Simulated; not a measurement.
# Pb2Ti2O6, PBE: a self-consistent calculation at fixed positions

Program: an electronic-structure code (development build), plane waves with its own PAW datasets. The cell matches entry 2107530 of the Crystallography Open Database, at 1.006 times its volume per atom.

## Input

Lengths are in Å, energies in eV and positions fractional. Keys for the starting density, mixing and convergence are left out.

```yaml
crystal:
  lattice:
    - [3.97151486, 0.0, 0.0]
    - [0.0, 7.94302971, 0.0]
    - [0.0, 0.0, 3.97151486]
  atoms:
    - { symbol: Pb, position: [0.0, 0.0, 0.0] }
    - { symbol: Pb, position: [0.0, 0.5, 0.0] }
    - { symbol: Ti, position: [0.5, 0.25, 0.5] }
    - { symbol: Ti, position: [0.5, 0.75, 0.5] }
    - { symbol: O, position: [0.0, 0.25, 0.5] }
    - { symbol: O, position: [0.0, 0.75, 0.5] }
    - { symbol: O, position: [0.5, 0.0, 0.5] }
    - { symbol: O, position: [0.5, 0.5, 0.5] }
    - { symbol: O, position: [0.5, 0.25, 0.0] }
    - { symbol: O, position: [0.5, 0.75, 0.0] }
kpoints:
  mp_grid: { grid: [5, 3, 5], shift: [0.0, 0.5, 0.0] }
magnetization:
  spin_polarized: false
scf:
  occupations: { method: gaussian, width: 0.0262 }
hamiltonian:
  pseudopotentials: { kind: paw }
  xc: pbe
basis:
  ecutwfc: 420
```

## Result

- Free energy: -32224.6728 eV per cell, -3222.4673 eV per atom (its zero depends on the PAW datasets)
- Energy extrapolated to zero smearing: -32224.6728 eV per cell
- Valence electrons: 88
- k-points at the start of the run: 12
- Spin: not polarised

Electrons near each atom are the smooth valence density's integral over a sphere (radii in Å: Pb 1.40, Ti 1.40, O 0.95). The spheres may overlap, only waves up to 11 Å⁻¹ are summed, and the values aren't ionic charges.

| Atom | Electrons |
|---|---|
| Pb 1 | 11.76 |
| Pb 2 | 11.76 |
| Ti 3 | 11.77 |
| Ti 4 | 11.77 |
| O 5 | 5.68 |
| O 6 | 5.68 |
| O 7 | 5.68 |
| O 8 | 5.68 |
| O 9 | 5.68 |
| O 10 | 5.68 |

Long-wave Fourier components of the smooth valence density, as its integral over the cell times exp(-iG·r), in electrons:

| h k l | d, Å | Re | Im |
|---|---|---|---|
| 0 0 1 | 3.971 | -8.72 | 0.00 |
| 1 0 0 | 3.971 | -8.72 | 0.00 |
| 0 2 0 | 3.971 | -8.72 | 0.00 |
| 1 0 1 | 2.808 | 18.8 | 0.00 |
| 1 0 -1 | 2.808 | 18.8 | 0.00 |
| 0 2 1 | 2.808 | 18.8 | 0.00 |
| 0 2 -1 | 2.808 | 18.8 | 0.00 |
| 1 2 0 | 2.808 | 18.8 | 0.00 |
| 1 -2 0 | 2.808 | 18.8 | 0.00 |
| 1 2 1 | 2.293 | 21.1 | 0.00 |
| 1 2 -1 | 2.293 | 21.1 | 0.00 |
| 1 -2 1 | 2.293 | 21.1 | 0.00 |
| 1 -2 -1 | 2.293 | 21.1 | 0.00 |
| 0 0 2 | 1.986 | 35.9 | 0.00 |

This state isn't known to be the ground state.
